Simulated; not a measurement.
# F6CdSn, r2SCAN: a self-consistent calculation at fixed positions

Program: an electronic-structure code (development build), plane waves with its own PAW datasets. The cell is strained, with displaced atoms. It was generated, and needn't be a real material.

## Input

Lengths are in Å, energies in eV and positions fractional. Keys for the starting density, mixing and convergence are left out.

```yaml
crystal:
  lattice:
    - [5.204565, -0.037808, -0.026238]
    - [-2.635025, 4.52214, -0.02474]
    - [-0.001738, -3.041419, 4.680707]
  atoms:
    - { symbol: F, position: [0.419785, 0.212778, 0.244309] }
    - { symbol: F, position: [0.023425, 0.449791, 0.256851] }
    - { symbol: F, position: [0.810716, 0.814698, 0.24453] }
    - { symbol: F, position: [0.559374, 0.763134, 0.720988] }
    - { symbol: F, position: [0.962631, 0.539535, 0.738965] }
    - { symbol: F, position: [0.203766, 0.167808, 0.756395] }
    - { symbol: Cd, position: [0.515232, 0.003405, 0.501279] }
    - { symbol: Sn, position: [0.000781, 0.000868, 0.002126] }
kpoints:
  mp_grid: { grid: [4, 5, 4], shift: [0.5, 0.5, 0.5] }
magnetization:
  spin_polarized: false
scf:
  occupations: { method: fermi_dirac }
  lower_state_search: "off"
hamiltonian:
  pseudopotentials: { kind: paw }
  xc: r2scan
basis:
  ecutwfc: 500
```

## Result

- Free energy: -19168.2952 eV per cell, -2396.0369 eV per atom (its zero depends on the PAW datasets)
- Energy extrapolated to zero smearing: -19168.2952 eV per cell
- Valence electrons: 76
- k-points at the start of the run: 40
- Spin: not polarised

Electrons near each atom are the smooth valence density's integral over a sphere (radii in Å: F 0.96, Cd 1.40, Sn 1.40). The spheres may overlap, only waves up to 11 Å⁻¹ are summed, and the values aren't ionic charges.

| Atom | Electrons |
|---|---|
| F 1 | 6.74 |
| F 2 | 6.72 |
| F 3 | 6.72 |
| F 4 | 6.71 |
| F 5 | 6.73 |
| F 6 | 6.73 |
| Cd 7 | 18.44 |
| Sn 8 | 12.55 |

Long-wave Fourier components of the smooth valence density, as the integral over the cell of the density times exp(-iG·r), in electrons:

| h k l | d, Å | Re | Im |
|---|---|---|---|
| 0 0 1 | 4.655 | -7.18 | -0.10 |
| 1 -1 0 | 4.313 | -1.20 | -0.22 |
| 0 1 -1 | 4.306 | -0.55 | -0.68 |
| 1 0 0 | 4.242 | -0.76 | 1.07 |
| 1 -1 1 | 3.802 | 20.7 | -2.62 |
| 1 0 -1 | 3.799 | 20.7 | -0.98 |
| 0 1 0 | 3.755 | 20.0 | -0.33 |
| 0 1 -2 | 2.782 | 21.5 | 0.28 |
| 1 -1 -1 | 2.767 | 24.8 | -1.81 |
| 1 0 1 | 2.730 | 23.7 | -2.73 |
| 1 -2 1 | 2.617 | 4.39 | 0.57 |
| 2 -1 0 | 2.602 | 6.64 | -3.19 |
| 1 1 -1 | 2.584 | 5.27 | -1.54 |
| 1 0 -2 | 2.388 | -10.2 | -0.14 |

This state isn't known to be the ground state.
